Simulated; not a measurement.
# As4B2Rb6, r2SCAN: a self-consistent calculation at fixed positions

Program: an electronic-structure code (development build), plane waves with its own PAW datasets. The cell is a slab in vacuum. It was generated, and needn't be a real material.

## Input

Lengths are in Å, energies in eV and positions fractional. Keys for the starting density, mixing and convergence are left out.

```yaml
crystal:
  lattice:
    - [9.475458, 0.0, 0.0]
    - [1.945031, 6.509935, 0.0]
    - [0.0, 0.0, 18.253825]
  atoms:
    - { symbol: As, position: [0.767755, 0.088539, 0.247173] }
    - { symbol: As, position: [0.061552, 0.309097, 0.32836] }
    - { symbol: As, position: [0.427271, 0.905143, 0.132215] }
    - { symbol: As, position: [0.164564, 0.646738, 0.025205] }
    - { symbol: B, position: [0.926886, 0.216334, 0.286432] }
    - { symbol: B, position: [0.300081, 0.779911, 0.066913] }
    - { symbol: Rb, position: [0.415364, 0.158025, 0.298721] }
    - { symbol: Rb, position: [0.791472, 0.859141, 0.043924] }
    - { symbol: Rb, position: [0.568396, 0.343116, 0.080087] }
    - { symbol: Rb, position: [0.124272, 0.755589, 0.226653] }
    - { symbol: Rb, position: [0.625159, 0.641495, 0.280722] }
    - { symbol: Rb, position: [0.069609, 0.264731, 0.129999] }
kpoints:
  mp_grid: { grid: [2, 3, 1], shift: [0.0, 0.0, 0.0] }
magnetization:
  spin_polarized: false
scf:
  occupations: { method: methfessel_paxton, width: 0.0331 }
  lower_state_search: "off"
hamiltonian:
  pseudopotentials: { kind: paw }
  xc: r2scan
basis:
  ecutwfc: 500
```

## Result

- Free energy: -39441.3511 eV per cell, -3286.7793 eV per atom (its zero depends on the PAW datasets)
- Energy extrapolated to zero smearing: -39441.3511 eV per cell
- Valence electrons: 120
- k-points at the start of the run: 4
- Spin: not polarised

Electrons near each atom are the smooth valence density's integral over a sphere (radii in Å: As 1.40, B 1.15, Rb 1.40). The spheres may overlap, only waves up to 11 Å⁻¹ are summed, and the values aren't ionic charges.

| Atom | Electrons |
|---|---|
| As 1 | 14.06 |
| As 2 | 14.38 |
| As 3 | 14.10 |
| As 4 | 14.14 |
| B 5 | 2.90 |
| B 6 | 2.61 |
| Rb 7 | 7.47 |
| Rb 8 | 7.45 |
| Rb 9 | 7.46 |
| Rb 10 | 7.47 |
| Rb 11 | 7.46 |
| Rb 12 | 7.46 |

Long-wave Fourier components of the smooth valence density, as its integral over the cell times exp(-iG·r), in electrons:

| h k l | d, Å | Re | Im |
|---|---|---|---|
| 0 0 1 | 18.254 | 38.9 | -83.9 |
| 0 0 2 | 9.127 | -21.9 | -22.0 |
| 1 0 0 | 9.079 | 6.55 | -7.93 |
| 1 0 1 | 8.129 | -4.17 | -12.6 |
| 1 0 -1 | 8.129 | -5.46 | -6.45 |
| 0 1 0 | 6.510 | 10.6 | -2.27 |
| 1 0 2 | 6.437 | -6.05 | 0.05 |
| 1 0 -2 | 6.437 | 4.58 | -27.4 |
| 1 1 0 | 6.197 | -2.46 | 2.90 |
| 0 1 1 | 6.132 | -9.75 | 8.25 |
| 0 1 -1 | 6.132 | 14.9 | 35.5 |
| 0 0 3 | 6.085 | 22.3 | -0.09 |
| 1 1 1 | 5.868 | 1.06 | 18.4 |
| 1 1 -1 | 5.868 | 15.5 | 10.2 |

This state isn't known to be the ground state.
